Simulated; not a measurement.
# Zn2W2O8, PBEsol with spin-orbit coupling: a self-consistent calculation at fixed positions

Program: an electronic-structure code (development build), plane waves with its own PAW datasets. The cell is strained, with displaced atoms. It was generated, and needn't be a real material.

## Input

Lengths are in Å, energies in eV and positions fractional. Keys for the starting density, mixing and convergence are left out.

```yaml
crystal:
  lattice:
    - [4.76125839, 0.00755826, -0.00432998]
    - [0.00921272, 5.78992997, -0.00582896]
    - [-0.05972552, -0.00510784, 4.98092486]
  atoms:
    - { symbol: Zn, position: [0.50633689, 0.6810183, 0.25507946] }
    - { symbol: Zn, position: [0.49882372, 0.32096702, 0.75336201] }
    - { symbol: W, position: [0.01916425, 0.17641637, 0.24253699] }
    - { symbol: W, position: [0.00078903, 0.8290962, 0.74670196] }
    - { symbol: O, position: [0.24117656, 0.35798039, 0.39544054] }
    - { symbol: O, position: [0.75681959, 0.36264632, 0.12755026] }
    - { symbol: O, position: [0.76044227, 0.64818578, 0.62399301] }
    - { symbol: O, position: [0.23356218, 0.63708169, 0.8937833] }
    - { symbol: O, position: [0.19574048, 0.90308157, 0.4738869] }
    - { symbol: O, position: [0.81338258, 0.89848892, 0.0238096] }
    - { symbol: O, position: [0.80820958, 0.1108457, 0.52843776] }
    - { symbol: O, position: [0.20243374, 0.10378511, 0.96283816] }
kpoints:
  mp_grid: { grid: [4, 3, 4], shift: [0.5, 0.5, 0.0] }
magnetization:
  noncollinear: true
  spin_orbit: true
scf:
  occupations: { method: fermi_dirac }
hamiltonian:
  pseudopotentials: { kind: paw_fr }
  xc: pbesol
basis:
  ecutwfc: 420
```

## Result

- Free energy: -31608.7073 eV per cell, -2634.0589 eV per atom (its zero depends on the PAW datasets)
- Energy extrapolated to zero smearing: -31608.7073 eV per cell
- Valence electrons: 100
- k-points at the start of the run: 24
- Spin: spinor wavefunctions, with every site's spin moment under 0.01 μB

Electrons near each atom are the smooth valence density's integral over a sphere (radii in Å: Zn 1.40, W 1.40, O 0.95). The spheres may overlap, only waves up to 11 Å⁻¹ are summed, and the values aren't ionic charges.

| Atom | Electrons |
|---|---|
| Zn 1 | 10.92 |
| Zn 2 | 10.98 |
| W 3 | 15.02 |
| W 4 | 15.39 |
| O 5 | 5.89 |
| O 6 | 5.80 |
| O 7 | 5.90 |
| O 8 | 5.82 |
| O 9 | 5.95 |
| O 10 | 5.95 |
| O 11 | 5.85 |
| O 12 | 5.96 |

Long-wave Fourier components of the smooth valence density, as its integral over the cell times exp(-iG·r), in electrons:

| h k l | d, Å | Re | Im |
|---|---|---|---|
| 0 1 0 | 5.790 | 5.09 | -0.46 |
| 0 0 1 | 4.981 | -0.01 | 0.53 |
| 1 0 0 | 4.761 | 9.28 | -1.10 |
| 0 1 -1 | 3.780 | 7.00 | -0.69 |
| 0 1 1 | 3.772 | -7.18 | 0.61 |
| 1 1 0 | 3.683 | 18.8 | -0.57 |
| 1 -1 0 | 3.672 | 21.7 | -1.04 |
| 1 0 -1 | 3.464 | 0.56 | -0.52 |
| 1 0 1 | 3.420 | 0.13 | 0.24 |
| 1 1 -1 | 2.977 | 28.4 | 0.28 |
| 1 -1 -1 | 2.968 | -27.1 | -0.53 |
| 1 1 1 | 2.946 | -27.7 | 1.12 |
| 1 -1 1 | 2.943 | 26.3 | -0.27 |
| 0 2 0 | 2.895 | -17.3 | 0.25 |

This state isn't known to be the ground state.
